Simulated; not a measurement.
# Cd2Sn2O8, r2SCAN: a self-consistent calculation at fixed positions

Program: an electronic-structure code (development build), plane waves with its own PAW datasets. The cell is a known structure type with other elements put in, then strained and with its atoms displaced. It was generated, and needn't be a real material.

## Input

Lengths are in Å, energies in eV and positions fractional. Keys for the starting density, mixing and convergence are left out.

```yaml
crystal:
  lattice:
    - [-3.499749, 3.617861, 3.600073]
    - [3.526799, -3.501419, 3.50623]
    - [3.49616, 3.498002, -3.479593]
  atoms:
    - { symbol: Cd, position: [0.510323, 0.501777, 0.993414] }
    - { symbol: Cd, position: [0.014709, 0.509906, 0.533284] }
    - { symbol: Sn, position: [0.267437, 0.025055, 0.247497] }
    - { symbol: Sn, position: [0.718663, 0.99653, 0.757237] }
    - { symbol: O, position: [0.257298, 0.319, 0.537392] }
    - { symbol: O, position: [0.27789, 0.729322, 0.959026] }
    - { symbol: O, position: [0.739175, 0.299215, 0.045996] }
    - { symbol: O, position: [0.712253, 0.68119, 0.456127] }
    - { symbol: O, position: [0.208908, 0.194356, 0.998563] }
    - { symbol: O, position: [0.71233, 0.210949, 0.524508] }
    - { symbol: O, position: [0.81735, 0.800409, 0.035751] }
    - { symbol: O, position: [0.267585, 0.783032, 0.481334] }
kpoints:
  mp_grid: { grid: [4, 4, 4], shift: [0.0, 0.5, 0.0] }
magnetization:
  spin_polarized: false
scf:
  occupations: { method: fermi_dirac }
  lower_state_search: "off"
hamiltonian:
  pseudopotentials: { kind: paw }
  xc: r2scan
basis:
  ecutwfc: 500
```

## Result

- Free energy: -33149.4497 eV per cell, -2762.4541 eV per atom (its zero depends on the PAW datasets)
- Energy extrapolated to zero smearing: -33149.2031 eV per cell
- Valence electrons: 116
- k-points at the start of the run: 32
- Spin: not polarised

Electrons near each atom are the smooth valence density's integral over a sphere (radii in Å: Cd 1.40, Sn 1.40, O 0.95). The spheres may overlap, only waves up to 11 Å⁻¹ are summed, and the values aren't ionic charges.

| Atom | Electrons |
|---|---|
| Cd 1 | 18.80 |
| Cd 2 | 18.81 |
| Sn 3 | 12.16 |
| Sn 4 | 12.08 |
| O 5 | 5.54 |
| O 6 | 5.55 |
| O 7 | 5.56 |
| O 8 | 5.46 |
| O 9 | 5.53 |
| O 10 | 5.55 |
| O 11 | 5.53 |
| O 12 | 5.51 |

Long-wave Fourier components of the smooth valence density, as its integral over the cell times exp(-iG·r), in electrons:

| h k l | d, Å | Re | Im |
|---|---|---|---|
| 1 0 0 | 5.112 | -4.46 | -1.13 |
| 0 1 0 | 5.013 | -13.0 | 0.07 |
| 1 -1 0 | 5.000 | -1.31 | -1.48 |
| 0 0 1 | 4.995 | 0.94 | 2.81 |
| 1 0 -1 | 4.975 | -11.9 | 1.47 |
| 0 1 -1 | 4.944 | 3.37 | 3.27 |
| 1 -1 1 | 3.557 | 10.7 | -8.52 |
| 1 1 -1 | 3.552 | 48.7 | -2.83 |
| 1 -1 -1 | 3.511 | 49.5 | 3.07 |
| 1 1 0 | 2.935 | -1.15 | 0.36 |
| 1 0 1 | 2.932 | -32.6 | 3.34 |
| 2 -1 0 | 2.927 | -32.1 | 0.47 |
| 2 0 -1 | 2.920 | -4.07 | 0.64 |
| 0 1 1 | 2.901 | 2.99 | -3.61 |

This state isn't known to be the ground state.
